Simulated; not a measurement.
# Ga8Li4Ca4, a composed functional: a self-consistent calculation at fixed positions

Program: an electronic-structure code (development build), plane waves with its own PAW datasets. The cell is a known structure type with other elements put in, then strained and with its atoms displaced. It was generated, and needn't be a real material.

## Input

Lengths are in Å, energies in eV and positions fractional. Keys for the starting density, mixing and convergence are left out.

```yaml
crystal:
  lattice:
    - [8.231115, 0.049129, 0.077341]
    - [0.023395, 3.845083, -0.012709]
    - [0.103606, -0.035753, 10.878619]
  atoms:
    - { symbol: Ga, position: [0.239467, 0.223184, 0.433496] }
    - { symbol: Ga, position: [0.269692, 0.760035, 0.943999] }
    - { symbol: Ga, position: [0.729427, 0.239162, 0.079229] }
    - { symbol: Ga, position: [0.774554, 0.755135, 0.575444] }
    - { symbol: Li, position: [0.992687, 0.23806, 0.623783] }
    - { symbol: Li, position: [0.492345, 0.750532, 0.115879] }
    - { symbol: Li, position: [0.494558, 0.266748, 0.888254] }
    - { symbol: Li, position: [0.018302, 0.777038, 0.385081] }
    - { symbol: Ga, position: [0.660439, 0.244134, 0.685746] }
    - { symbol: Ga, position: [0.836157, 0.742086, 0.173003] }
    - { symbol: Ga, position: [0.168095, 0.226668, 0.827785] }
    - { symbol: Ga, position: [0.337818, 0.736737, 0.319299] }
    - { symbol: Ca, position: [0.137494, 0.261358, 0.132081] }
    - { symbol: Ca, position: [0.373673, 0.741448, 0.629515] }
    - { symbol: Ca, position: [0.633611, 0.257003, 0.369818] }
    - { symbol: Ca, position: [0.874306, 0.718365, 0.863534] }
kpoints:
  mp_grid: { grid: [3, 5, 2], shift: [0.0, 0.5, 0.0] }
magnetization:
  spin_polarized: false
scf:
  occupations: { method: fermi_dirac }
  lower_state_search: "off"
hamiltonian:
  pseudopotentials: { kind: paw }
  xc: { exchange: r2scan, correlation: pbe }
basis:
  ecutwfc: 500
```

## Result

- Free energy: -38429.3570 eV per cell, -2401.8348 eV per atom (its zero depends on the PAW datasets)
- Energy extrapolated to zero smearing: -38429.1699 eV per cell
- Valence electrons: 156
- k-points at the start of the run: 16
- Spin: not polarised

Electrons near each atom are the smooth valence density's integral over a sphere (radii in Å: Ga 1.40, Li 1.40, Ca 1.40). The spheres may overlap, only waves up to 11 Å⁻¹ are summed, and the values aren't ionic charges.

| Atom | Electrons |
|---|---|
| Ga 1 | 12.17 |
| Ga 2 | 12.15 |
| Ga 3 | 12.17 |
| Ga 4 | 12.13 |
| Li 5 | 2.73 |
| Li 6 | 2.74 |
| Li 7 | 2.71 |
| Li 8 | 2.68 |
| Ga 9 | 12.15 |
| Ga 10 | 12.19 |
| Ga 11 | 12.15 |
| Ga 12 | 12.17 |
| Ca 13 | 8.39 |
| Ca 14 | 8.36 |
| Ca 15 | 8.37 |
| Ca 16 | 8.37 |

Long-wave Fourier components of the smooth valence density, as its integral over the cell times exp(-iG·r), in electrons:

| h k l | d, Å | Re | Im |
|---|---|---|---|
| 0 0 1 | 10.877 | 1.44 | -0.70 |
| 1 0 0 | 8.229 | -1.17 | -0.96 |
| 1 0 1 | 6.623 | 12.2 | 0.01 |
| 1 0 -1 | 6.504 | 14.9 | -1.47 |
| 0 0 2 | 5.439 | -0.65 | -2.60 |
| 1 0 2 | 4.577 | 41.7 | -4.45 |
| 1 0 -2 | 4.498 | -40.9 | -3.88 |
| 2 0 0 | 4.115 | -53.9 | 2.07 |
| 2 0 1 | 3.873 | 7.48 | 0.72 |
| 0 1 0 | 3.845 | 1.80 | 0.08 |
| 2 0 -1 | 3.825 | -9.78 | -3.27 |
| 0 1 -1 | 3.633 | -7.12 | -1.14 |
| 0 0 3 | 3.626 | -0.08 | -2.20 |
| 0 1 1 | 3.617 | 4.68 | 1.42 |

This state isn't known to be the ground state.
